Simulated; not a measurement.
# Tl3GaF6, PBE: a self-consistent calculation at fixed positions

Program: an electronic-structure code (development build), plane waves with its own PAW datasets. The cell is a known structure type with other elements put in, then strained and with its atoms displaced. It was generated, and needn't be a real material.

## Input

Lengths are in Å, energies in eV and positions fractional. Keys for the starting density, mixing and convergence are left out.

```yaml
crystal:
  lattice:
    - [-0.015452, 4.5225, 4.341887]
    - [4.479661, 0.051839, 4.274596]
    - [4.517327, 4.492875, 0.014173]
  atoms:
    - { symbol: Tl, position: [0.752484, 0.75275, 0.730274] }
    - { symbol: Tl, position: [0.250935, 0.251283, 0.269246] }
    - { symbol: Tl, position: [0.010569, 0.014395, 0.996713] }
    - { symbol: Ga, position: [0.498293, 0.514283, 0.48488] }
    - { symbol: F, position: [0.277824, 0.689372, 0.707643] }
    - { symbol: F, position: [0.699935, 0.301069, 0.691333] }
    - { symbol: F, position: [0.692043, 0.299805, 0.31556] }
    - { symbol: F, position: [0.283846, 0.696798, 0.298184] }
    - { symbol: F, position: [0.706026, 0.728739, 0.282551] }
    - { symbol: F, position: [0.320716, 0.290132, 0.701818] }
kpoints:
  mp_grid: { grid: [4, 4, 4], shift: [0.0, 0.0, 0.0] }
magnetization:
  spin_polarized: false
scf:
  occupations: { method: fermi_dirac }
  lower_state_search: "off"
hamiltonian:
  pseudopotentials: { kind: paw }
  xc: pbe
basis:
  ecutwfc: 420
```

## Result

- Free energy: -42968.8007 eV per cell, -4296.8801 eV per atom (its zero depends on the PAW datasets)
- Energy extrapolated to zero smearing: -42968.8007 eV per cell
- Valence electrons: 94
- k-points at the start of the run: 36
- Spin: not polarised

Electrons near each atom are the smooth valence density's integral over a sphere (radii in Å: Tl 1.40, Ga 1.40, F 0.96). The spheres may overlap, only waves up to 11 Å⁻¹ are summed, and the values aren't ionic charges.

| Atom | Electrons |
|---|---|
| Tl 1 | 11.07 |
| Tl 2 | 11.07 |
| Tl 3 | 11.17 |
| Ga 4 | 14.92 |
| F 5 | 6.74 |
| F 6 | 6.74 |
| F 7 | 6.79 |
| F 8 | 6.75 |
| F 9 | 6.74 |
| F 10 | 6.80 |

Long-wave Fourier components of the smooth valence density, as its integral over the cell times exp(-iG·r), in electrons:

| h k l | d, Å | Re | Im |
|---|---|---|---|
| 1 0 0 | 5.156 | -12.3 | -0.89 |
| 1 1 1 | 5.131 | -11.3 | -1.82 |
| 0 0 1 | 5.108 | -15.2 | -0.75 |
| 0 1 0 | 5.051 | -11.9 | -0.01 |
| 0 1 1 | 4.506 | 16.9 | 0.35 |
| 1 0 1 | 4.481 | 16.1 | -0.20 |
| 1 1 0 | 4.300 | 15.6 | 2.03 |
| 1 1 2 | 3.186 | 24.5 | -1.64 |
| 1 -1 0 | 3.169 | 23.6 | -0.14 |
| 2 1 1 | 3.132 | 23.2 | 0.22 |
| 1 0 -1 | 3.130 | 23.6 | -1.68 |
| 1 2 1 | 3.092 | 23.5 | -0.88 |
| 0 1 -1 | 3.074 | 22.3 | -0.12 |
| 1 -1 -1 | 2.714 | -2.25 | 1.39 |

This state isn't known to be the ground state.
